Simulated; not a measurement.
# Ta3N3, HSE06: a self-consistent calculation at fixed positions

Program: an electronic-structure code (development build), plane waves with its own PAW datasets. The cell is strained, with displaced atoms. It was generated, and needn't be a real material.

## Input

Lengths are in Å, energies in eV and positions fractional. Keys for the starting density, mixing and convergence are left out.

```yaml
crystal:
  lattice:
    - [5.061973, 0.003565, -0.034054]
    - [-2.527899, 4.393618, 0.051731]
    - [-0.019078, 0.02245, 2.9162]
  atoms:
    - { symbol: Ta, position: [0.329687, 0.669737, 0.511895] }
    - { symbol: Ta, position: [0.668531, 0.335854, 0.504959] }
    - { symbol: Ta, position: [0.000198, 0.997865, 0.005447] }
    - { symbol: "N", position: [0.392328, 0.001075, 0.989728] }
    - { symbol: "N", position: [0.606837, 0.606194, 0.995043] }
    - { symbol: "N", position: [0.003017, 0.39737, 0.001577] }
kpoints:
  mp_grid: { grid: [3, 3, 4], shift: [0, 0, 0] }
magnetization:
  spin_polarized: false
scf:
  occupations: { method: fermi_dirac }
hamiltonian:
  pseudopotentials: { kind: paw }
  xc: hse06
total_charge: -1
basis:
  ecutwfc: 420
```

## Result

The hybrid ran on the mesh above. Its free energy and density were then corrected to a 4×4×6 mesh, by adding the change that a PBE run showed between the two meshes.

- Free energy: -30935.8101 eV per cell, -5155.9683 eV per atom (its zero depends on the PAW datasets)
- Valence electrons: 55
- k-points at the start of the run: 19
- Spin: not polarised

Electrons near each atom are the smooth valence density's integral over a sphere (radii in Å: Ta 1.40, N 1.02). The spheres may overlap, only waves up to 11 Å⁻¹ are summed, and the values aren't ionic charges.

| Atom | Electrons |
|---|---|
| Ta 1 | 12.02 |
| Ta 2 | 12.00 |
| Ta 3 | 11.98 |
| N 4 | 5.34 |
| N 5 | 5.32 |
| N 6 | 5.33 |

Long-wave Fourier components of the smooth valence density, as its integral over the cell times exp(-iG·r), in electrons:

| h k l | d, Å | Re | Im |
|---|---|---|---|
| 0 1 0 | 4.395 | -2.33 | 0.34 |
| 1 0 0 | 4.389 | -1.98 | -0.16 |
| 1 -1 0 | 4.383 | -2.57 | -0.44 |
| 0 0 1 | 2.916 | 3.46 | 0.77 |
| 1 1 0 | 2.538 | 11.8 | -6.45 |
| 1 -2 0 | 2.534 | 12.0 | -6.21 |
| 2 -1 0 | 2.531 | 11.8 | 6.75 |
| 1 -1 -1 | 2.450 | 8.48 | 0.48 |
| 0 1 1 | 2.447 | 7.90 | -0.27 |
| 1 0 -1 | 2.433 | 7.75 | 0.61 |
| 1 0 1 | 2.425 | 8.21 | -0.72 |
| 0 1 -1 | 2.412 | 8.21 | 0.29 |
| 1 -1 1 | 2.406 | 8.12 | -0.46 |
| 0 2 0 | 2.197 | 3.79 | 0.20 |

This state isn't known to be the ground state.
